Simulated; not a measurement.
# In2Co3S2Fe, r2SCAN: a self-consistent calculation at fixed positions

Program: an electronic-structure code (development build), plane waves with its own PAW datasets. The cell is a crystal's, with a point defect. It was generated, and needn't be a real material.

## Input

Lengths are in Å, energies in eV and positions fractional. Keys for the starting density, mixing and convergence are left out.

```yaml
crystal:
  lattice:
    - [0.000907, -3.082243, 4.444348]
    - [2.64863, -1.673964, -4.468606]
    - [2.974274, 1.6557, 4.457032]
  atoms:
    - { symbol: In, position: [0.958221, 0.957075, 0.980426] }
    - { symbol: Co, position: [0.016464, 0.490113, 0.515277] }
    - { symbol: Co, position: [0.571225, 0.973044, 0.436974] }
    - { symbol: Co, position: [0.015681, 0.043316, 0.520199] }
    - { symbol: S, position: [0.762835, 0.254952, 0.808074] }
    - { symbol: S, position: [0.254151, 0.694614, 0.164067] }
    - { symbol: In, position: [0.495989, 0.47229, 0.511468] }
    - { symbol: Fe, position: [0.596878, 0.546142, 0.875097] }
kpoints:
  mp_grid: { grid: [4, 4, 4], shift: [0.5, 0.0, 0.0] }
magnetization:
  spin_polarized: false
scf:
  occupations: { method: fermi_dirac }
  lower_state_search: "off"
hamiltonian:
  pseudopotentials: { kind: paw }
  xc: r2scan
basis:
  ecutwfc: 500
```

## Result

- Free energy: -32911.8594 eV per cell, -4113.9824 eV per atom (its zero depends on the PAW datasets)
- Energy extrapolated to zero smearing: -32911.7319 eV per cell
- Valence electrons: 105
- k-points at the start of the run: 32
- Spin: not polarised

Electrons near each atom are the smooth valence density's integral over a sphere (radii in Å: In 1.40, Co 1.39, S 1.32, Fe 1.40). The spheres may overlap, only waves up to 11 Å⁻¹ are summed, and the values aren't ionic charges.

| Atom | Electrons |
|---|---|
| In 1 | 11.78 |
| Co 2 | 17.34 |
| Co 3 | 16.95 |
| Co 4 | 17.48 |
| S 5 | 6.43 |
| S 6 | 5.73 |
| In 7 | 11.82 |
| Fe 8 | 17.28 |

Long-wave Fourier components of the smooth valence density, as its integral over the cell times exp(-iG·r), in electrons:

| h k l | d, Å | Re | Im |
|---|---|---|---|
| 0 0 1 | 4.647 | -29.9 | 9.64 |
| 0 1 0 | 4.485 | -0.84 | 2.22 |
| 1 -1 1 | 4.457 | 23.9 | 1.99 |
| 1 0 0 | 4.441 | 4.68 | 13.5 |
| 0 1 -1 | 3.912 | -9.03 | 22.1 |
| 1 0 1 | 3.897 | -15.2 | 5.75 |
| 1 -1 0 | 3.896 | 12.1 | 9.02 |
| 0 1 1 | 2.809 | -1.96 | -3.11 |
| 1 -1 2 | 2.801 | 9.17 | 11.2 |
| 1 0 -1 | 2.794 | -0.10 | 2.64 |
| 1 -2 1 | 2.729 | -2.31 | -17.0 |
| 1 1 0 | 2.722 | 11.2 | -3.72 |
| 2 -1 1 | 2.704 | -3.82 | 5.83 |
| 0 1 -2 | 2.400 | 10.3 | -1.65 |

This state isn't known to be the ground state.
